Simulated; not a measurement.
# BiSe2Zr2, PBE: a self-consistent calculation at fixed positions

Program: an electronic-structure code (development build), plane waves with its own PAW datasets. The cell is a known structure type with other elements put in, at an estimated volume. It was generated, and needn't be a real material.

## Input

Lengths are in Å, energies in eV and positions fractional. Keys for the starting density, mixing and convergence are left out.

```yaml
crystal:
  lattice:
    - [0.0, 4.169168, 0.0]
    - [4.169168, 0.0, 0.0]
    - [2.084584, 2.084584, -6.967371]
  atoms:
    - { symbol: Bi, position: [0.0, 0.0, 0.0] }
    - { symbol: Se, position: [0.25, 0.75, 0.5] }
    - { symbol: Se, position: [0.75, 0.25, 0.5] }
    - { symbol: Zr, position: [0.344, 0.344, 0.312] }
    - { symbol: Zr, position: [0.656, 0.656, 0.688] }
kpoints:
  mp_grid: { grid: [5, 5, 3], shift: [0.5, 0.5, 0.0] }
magnetization:
  spin_polarized: false
scf:
  occupations: { method: fermi_dirac, width: 0.0304 }
  lower_state_search: "off"
hamiltonian:
  pseudopotentials: { kind: paw }
  xc: pbe
basis:
  ecutwfc: 420
```

## Result

- Free energy: -31702.6408 eV per cell, -6340.5282 eV per atom (its zero depends on the PAW datasets)
- Energy extrapolated to zero smearing: -31702.6319 eV per cell
- Valence electrons: 71
- k-points at the start of the run: 24
- Spin: not polarised

Electrons near each atom are the smooth valence density's integral over a sphere (radii in Å: Bi 1.40, Se 1.40, Zr 1.40). The spheres may overlap, only waves up to 11 Å⁻¹ are summed, and the values aren't ionic charges.

| Atom | Electrons |
|---|---|
| Bi 1 | 12.76 |
| Se 2 | 15.70 |
| Se 3 | 15.70 |
| Zr 4 | 10.41 |
| Zr 5 | 10.41 |

Long-wave Fourier components of the smooth valence density, as its integral over the cell times exp(-iG·r), in electrons:

| h k l | d, Å | Re | Im |
|---|---|---|---|
| 0 0 1 | 6.967 | -24.1 | 0.00 |
| 0 1 0 | 3.994 | 1.59 | 0.00 |
| 0 1 1 | 3.994 | 1.58 | 0.00 |
| 1 0 0 | 3.994 | 1.59 | 0.00 |
| 1 0 1 | 3.994 | 1.58 | 0.00 |
| 0 0 2 | 3.484 | 23.3 | 0.00 |
| 0 1 2 | 3.103 | 20.3 | 0.00 |
| 0 1 -1 | 3.103 | 20.3 | 0.00 |
| 1 0 2 | 3.103 | 20.3 | 0.00 |
| 1 0 -1 | 3.103 | 20.3 | 0.00 |
| 1 1 1 | 2.948 | -2.33 | 0.00 |
| 1 -1 0 | 2.948 | -2.34 | 0.00 |
| 1 1 0 | 2.715 | 23.4 | 0.00 |
| 1 1 2 | 2.715 | 23.4 | 0.00 |

This state isn't known to be the ground state.
